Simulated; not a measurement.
# Rh3B2Ce, a composed functional: a self-consistent calculation at fixed positions

Program: an electronic-structure code (development build), plane waves with its own PAW datasets. The cell matches entry 1510971 of the Crystallography Open Database, at 0.997 times its volume per atom.

## Input

Lengths are in Å, energies in eV and positions fractional. Keys for the starting density, mixing and convergence are left out.

```yaml
crystal:
  lattice:
    - [5.46323886, 0.0, 0.0]
    - [-2.73161943, 4.73130071, 0.0]
    - [0.0, 0.0, 3.08674494]
  atoms:
    - { symbol: Rh, position: [0.5, 0.0, 0.5], spin: 1.0 }
    - { symbol: Rh, position: [0.5, 0.5, 0.5], spin: 1.0 }
    - { symbol: Rh, position: [0.0, 0.5, 0.5], spin: 1.0 }
    - { symbol: B, position: [0.3333, 0.6667, 0.0] }
    - { symbol: B, position: [0.6666, 0.3333, 0.0] }
    - { symbol: Ce, position: [0.0, 0.0, 0.0], spin: 1.0 }
kpoints:
  mp_grid: { grid: [4, 4, 6], shift: [0, 0, 0] }
magnetization:
  spin_polarized: true
scf:
  occupations: { method: methfessel_paxton, width: 0.0446 }
hamiltonian:
  pseudopotentials: { kind: paw }
  xc: { preset: r2scan0, exx: 0.253 }
basis:
  ecutwfc: 500
```

## Result

- Free energy: -26148.1393 eV per cell, -4358.0232 eV per atom (its zero depends on the PAW datasets)
- Energy extrapolated to zero smearing: -26148.1392 eV per cell
- Valence electrons: 69
- k-points at the start of the run: 28
- Spin: collinear
- Total spin moment of the cell: about 1.8 μB

Electrons near each atom are the smooth valence density's integral over a sphere (radii in Å: Rh 1.40, B 1.15, Ce 1.40). The spheres may overlap, only waves up to 11 Å⁻¹ are summed, and the values aren't ionic charges. The spin moments are the program's own, from other spheres that don't overlap.

| Atom | Electrons | Spin moment, μB |
|---|---|---|
| Rh 1 | 16.71 | 0.19 |
| Rh 2 | 16.70 | 0.19 |
| Rh 3 | 16.70 | 0.19 |
| B 4 | 2.98 | 0.00 |
| B 5 | 2.98 | 0.00 |
| Ce 6 | 9.42 | 1.08 |

Long-wave Fourier components of the smooth valence density, as its integral over the cell times exp(-iG·r), in electrons:

| h k l | d, Å | Re | Im |
|---|---|---|---|
| 1 0 0 | 4.731 | -8.26 | 0.00 |
| 1 -1 0 | 4.731 | -8.26 | 0.00 |
| 0 1 0 | 4.731 | -8.26 | 0.00 |
| 0 0 1 | 3.087 | -25.4 | 0.00 |
| 2 -1 0 | 2.732 | -3.92 | 0.00 |
| 1 1 0 | 2.732 | -3.92 | 0.00 |
| 1 -2 0 | 2.732 | -3.92 | 0.00 |
| 1 0 1 | 2.585 | 11.6 | 0.00 |
| 1 0 -1 | 2.585 | 11.6 | 0.00 |
| 1 -1 1 | 2.585 | 11.6 | 0.00 |
| 1 -1 -1 | 2.585 | 11.6 | 0.00 |
| 0 1 1 | 2.585 | 11.6 | 0.00 |
| 0 1 -1 | 2.585 | 11.6 | 0.00 |
| 2 0 0 | 2.366 | 27.1 | 0.00 |

This state isn't known to be the ground state. A hybrid can settle in a wrong state on a partly filled d or f shell, so these values are doubtful.
